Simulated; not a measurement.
# Rb2OsBr6, PBE: a self-consistent calculation at fixed positions

Program: an electronic-structure code (development build), plane waves with its own PAW datasets. The cell is a slab in vacuum. It was generated, and needn't be a real material.

## Input

Lengths are in Å, energies in eV and positions fractional. Keys for the starting density, mixing and convergence are left out.

```yaml
crystal:
  lattice:
    - [7.409043, 0.0, 0.0]
    - [0.05966, 7.245424, 0.0]
    - [0.0, 0.0, 19.62276347]
  atoms:
    - { symbol: Rb, position: [0.874966, 0.653475, 0.57406766] }
    - { symbol: Rb, position: [0.387842, 0.129026, 0.57511111] }
    - { symbol: Os, position: [0.892979, 0.079866, 0.42516442] }
    - { symbol: Br, position: [0.628656, 0.382925, 0.42318551] }
    - { symbol: Br, position: [0.892753, 0.155269, 0.55225964] }
    - { symbol: Br, position: [0.125841, 0.880563, 0.4405161] }
    - { symbol: Br, position: [0.405047, 0.618065, 0.57681449] }
    - { symbol: Br, position: [0.089507, 0.405396, 0.42473922] }
    - { symbol: Br, position: [0.6455, 0.898137, 0.42752262] }
kpoints:
  mp_grid: { grid: [3, 3, 1], shift: [0.0, 0.0, 0.0] }
magnetization:
  spin_polarized: false
scf:
  occupations: { method: fermi_dirac }
hamiltonian:
  pseudopotentials: { kind: paw }
  xc: pbe
basis:
  ecutwfc: 420
efield:
  axis: 3
  dipole_correction: true
```

## Result

- Free energy: -34622.8006 eV per cell, -3846.9778 eV per atom (its zero depends on the PAW datasets)
- Energy extrapolated to zero smearing: -34622.6815 eV per cell
- Valence electrons: 76
- k-points at the start of the run: 5
- Spin: not polarised

Electrons near each atom are the smooth valence density's integral over a sphere (radii in Å: Rb 1.40, Os 1.40, Br 1.40). The spheres may overlap, only waves up to 11 Å⁻¹ are summed, and the values aren't ionic charges.

| Atom | Electrons |
|---|---|
| Rb 1 | 7.43 |
| Rb 2 | 7.43 |
| Os 3 | 14.74 |
| Br 4 | 5.94 |
| Br 5 | 6.06 |
| Br 6 | 6.22 |
| Br 7 | 6.04 |
| Br 8 | 5.95 |
| Br 9 | 6.19 |

Long-wave Fourier components of the smooth valence density, as its integral over the cell times exp(-iG·r), in electrons:

| h k l | d, Å | Re | Im |
|---|---|---|---|
| 0 0 1 | 19.623 | -67.1 | -5.80 |
| 0 0 2 | 9.811 | 43.6 | 9.77 |
| 1 0 0 | 7.409 | 11.7 | 11.2 |
| 0 1 0 | 7.245 | 11.6 | -6.75 |
| 1 0 1 | 6.931 | -5.47 | -16.4 |
| 1 0 -1 | 6.931 | -16.1 | -3.58 |
| 0 1 1 | 6.797 | -14.8 | 0.57 |
| 0 1 -1 | 6.797 | -6.51 | 11.5 |
| 0 0 3 | 6.541 | -14.0 | -10.9 |
| 1 0 2 | 5.912 | -0.52 | 17.4 |
| 1 0 -2 | 5.912 | 17.0 | -4.16 |
| 0 1 2 | 5.828 | 14.8 | 5.29 |
| 0 1 -2 | 5.828 | 1.40 | -13.5 |
| 1 1 0 | 5.202 | 10.3 | 2.36 |

This state isn't known to be the ground state.
